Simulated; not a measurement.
# MoSe, PBEsol +U: a self-consistent calculation at fixed positions

Program: an electronic-structure code (development build), plane waves with its own PAW datasets. The cell is a known structure type with other elements put in, then strained and with its atoms displaced. It was generated, and needn't be a real material.

## Input

Lengths are in Å, energies in eV and positions fractional. Keys for the starting density, mixing and convergence are left out.

```yaml
crystal:
  lattice:
    - [-0.054297, 2.624855, 2.815307]
    - [2.753322, -0.03103, 2.79204]
    - [2.736496, 2.584762, -0.014204]
  atoms:
    - { symbol: Mo, position: [0.01836, 0.018645, 0.980916] }
    - { symbol: Se, position: [0.494328, 0.504858, 0.489277] }
kpoints:
  mp_grid: { grid: [6, 6, 6], shift: [0.5, 0.5, 0.5] }
magnetization:
  spin_polarized: true
scf:
  occupations: { method: fermi_dirac }
hamiltonian:
  pseudopotentials: { kind: paw }
  xc: pbesol
  hubbard:
    projectors: all-electron-ortho-atomic
    sites:
      - { species: Mo, l: d, u_eff: 0.92 }
      - { species: Se, l: p, u_eff: 0.0 }
    v: [{ species: [Mo, Se], l: [d, p], v: 1.59, r_cut: 3.098 }]
basis:
  ecutwfc: 420
```

## Result

- Free energy: -10320.7388 eV per cell, -5160.3694 eV per atom (its zero depends on the PAW datasets)
- Energy extrapolated to zero smearing: -10320.7119 eV per cell
- Valence electrons: 30
- k-points at the start of the run: 108
- Spin: collinear
- Total spin moment of the cell: about 2.7 μB

Electrons near each atom are the smooth valence density's integral over a sphere (radii in Å: Mo 1.40, Se 1.40). The spheres may overlap, only waves up to 11 Å⁻¹ are summed, and the values aren't ionic charges. The spin moments are the program's own, from other spheres that don't overlap.

| Atom | Electrons | Spin moment, μB |
|---|---|---|
| Mo 1 | 12.44 | 1.98 |
| Se 2 | 15.17 | 0.04 |

Long-wave Fourier components of the smooth valence density, as its integral over the cell times exp(-iG·r), in electrons:

| h k l | d, Å | Re | Im |
|---|---|---|---|
| 1 0 0 | 3.198 | -3.11 | -1.38 |
| 0 1 0 | 3.164 | -3.13 | -0.62 |
| 0 0 1 | 3.134 | -3.12 | 0.22 |
| 1 1 1 | 3.114 | -3.12 | -1.74 |
| 1 1 0 | 2.811 | 17.4 | -1.62 |
| 0 1 1 | 2.771 | 17.3 | 0.40 |
| 1 0 1 | 2.620 | 16.4 | 1.03 |
| 1 0 -1 | 1.987 | 12.0 | -1.27 |
| 1 2 1 | 1.960 | 11.8 | -0.65 |
| 1 -1 0 | 1.929 | 11.6 | 0.50 |
| 2 1 1 | 1.919 | 11.4 | -0.12 |
| 0 1 -1 | 1.913 | 11.3 | -1.68 |
| 1 1 2 | 1.879 | 11.1 | 1.04 |
| 2 1 0 | 1.693 | -3.56 | -1.30 |

This state isn't known to be the ground state.
